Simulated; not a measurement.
# TeCd, r2SCAN: a self-consistent calculation at fixed positions

Program: an electronic-structure code (development build), plane waves with its own PAW datasets. The cell is a known structure type with other elements put in, at an estimated volume. It was generated, and needn't be a real material.

## Input

Lengths are in Å, energies in eV and positions fractional. Keys for the starting density, mixing and convergence are left out.

```yaml
crystal:
  lattice:
    - [0.0, 3.119794, 3.119794]
    - [3.119794, 0.0, 3.119794]
    - [3.119794, 3.119794, 0.0]
  atoms:
    - { symbol: Te, position: [0.5, 0.5, 0.5] }
    - { symbol: Cd, position: [0.0, 0.0, 0.0] }
kpoints:
  mp_grid: { grid: [5, 5, 5], shift: [0.0, 0.0, 0.0] }
magnetization:
  spin_polarized: false
scf:
  occupations: { method: fermi_dirac }
  lower_state_search: "off"
hamiltonian:
  pseudopotentials: { kind: paw }
  xc: r2scan
basis:
  ecutwfc: 500
```

## Result

- Free energy: -15263.7532 eV per cell, -7631.8766 eV per atom (its zero depends on the PAW datasets)
- Energy extrapolated to zero smearing: -15263.7407 eV per cell
- Valence electrons: 36
- k-points at the start of the run: 10
- Spin: not polarised

Electrons near each atom are the smooth valence density's integral over a sphere (radii in Å: Te 1.40, Cd 1.40). The spheres may overlap, only waves up to 11 Å⁻¹ are summed, and the values aren't ionic charges.

| Atom | Electrons |
|---|---|
| Te 1 | 14.09 |
| Cd 2 | 18.52 |

Long-wave Fourier components of the smooth valence density, as its integral over the cell times exp(-iG·r), in electrons:

| h k l | d, Å | Re | Im |
|---|---|---|---|
| 0 0 1 | 3.602 | 4.07 | 0.00 |
| 0 1 0 | 3.602 | 4.07 | 0.00 |
| 1 0 0 | 3.602 | 4.07 | 0.00 |
| 1 1 1 | 3.602 | 4.07 | 0.00 |
| 0 1 1 | 3.120 | 23.5 | 0.00 |
| 1 0 1 | 3.120 | 23.5 | 0.00 |
| 1 1 0 | 3.120 | 23.5 | 0.00 |
| 0 1 -1 | 2.206 | 17.1 | 0.00 |
| 1 0 -1 | 2.206 | 17.1 | 0.00 |
| 1 1 2 | 2.206 | 17.1 | 0.00 |
| 1 2 1 | 2.206 | 17.1 | 0.00 |
| 1 -1 0 | 2.206 | 17.1 | 0.00 |
| 2 1 1 | 2.206 | 17.1 | 0.00 |
| 0 1 2 | 1.881 | 3.14 | 0.00 |

This state isn't known to be the ground state.
